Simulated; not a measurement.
# Lu2Si2O7, PBE: a self-consistent calculation at fixed positions

Program: an electronic-structure code (development build), plane waves with its own PAW datasets. The cell is a slab in vacuum. It was generated, and needn't be a real material.

## Input

Lengths are in Å, energies in eV and positions fractional. Keys for the starting density, mixing and convergence are left out.

```yaml
crystal:
  lattice:
    - [5.902642, 0.0, 0.0]
    - [-1.439378, 5.539521, 0.0]
    - [0.0, 0.0, 22.36791755]
  atoms:
    - { symbol: Lu, position: [0.287593, 0.696008, 0.41932785] }
    - { symbol: Lu, position: [0.7189, 0.329634, 0.42228696] }
    - { symbol: Si, position: [0.322999, 0.350176, 0.53675511] }
    - { symbol: Si, position: [0.844399, 0.843757, 0.49849882] }
    - { symbol: O, position: [0.08677, 0.116319, 0.52811753] }
    - { symbol: O, position: [0.454226, 0.46402, 0.48324439] }
    - { symbol: O, position: [0.752816, 0.740939, 0.56364453] }
    - { symbol: O, position: [0.526656, 0.252501, 0.58067215] }
    - { symbol: O, position: [0.981765, 0.65528, 0.46438825] }
    - { symbol: O, position: [0.66177, 0.996575, 0.45582585] }
    - { symbol: O, position: [0.244882, 0.543958, 0.5774038] }
kpoints:
  mp_grid: { grid: [3, 3, 1], shift: [0.5, 0.0, 0.0] }
magnetization:
  spin_polarized: false
scf:
  occupations: { method: fermi_dirac }
hamiltonian:
  pseudopotentials: { kind: paw }
  xc: pbe
basis:
  ecutwfc: 420
```

## Result

- Free energy: -34706.8744 eV per cell, -3155.1704 eV per atom (its zero depends on the PAW datasets)
- Energy extrapolated to zero smearing: -34706.6876 eV per cell
- Valence electrons: 100
- k-points at the start of the run: 5
- Spin: not polarised

Electrons near each atom are the smooth valence density's integral over a sphere (radii in Å: Lu 1.40, Si 1.40, O 0.95). The spheres may overlap, only waves up to 11 Å⁻¹ are summed, and the values aren't ionic charges.

| Atom | Electrons |
|---|---|
| Lu 1 | 22.82 |
| Lu 2 | 22.92 |
| Si 3 | 7.46 |
| Si 4 | 5.43 |
| O 5 | 5.70 |
| O 6 | 5.92 |
| O 7 | 5.58 |
| O 8 | 5.41 |
| O 9 | 5.83 |
| O 10 | 5.74 |
| O 11 | 5.57 |

Long-wave Fourier components of the smooth valence density, as its integral over the cell times exp(-iG·r), in electrons:

| h k l | d, Å | Re | Im |
|---|---|---|---|
| 0 0 1 | 22.368 | -90.5 | -16.9 |
| 0 0 2 | 11.184 | 64.9 | 29.0 |
| 0 0 3 | 7.456 | -30.7 | -33.4 |
| 1 0 0 | 5.713 | -12.2 | 1.80 |
| 0 0 4 | 5.592 | -3.11 | 29.9 |
| 0 1 0 | 5.540 | -22.4 | 2.67 |
| 1 0 1 | 5.535 | 12.3 | 0.60 |
| 1 0 -1 | 5.535 | 8.42 | -4.57 |
| 0 1 1 | 5.377 | 22.3 | 3.44 |
| 0 1 -1 | 5.377 | 16.9 | -8.27 |
| 1 0 2 | 5.088 | -9.32 | -2.29 |
| 1 0 -2 | 5.088 | -1.75 | 7.02 |
| 0 1 2 | 4.964 | -16.7 | -8.44 |
| 0 1 -2 | 4.964 | -7.34 | 11.8 |

This state isn't known to be the ground state.
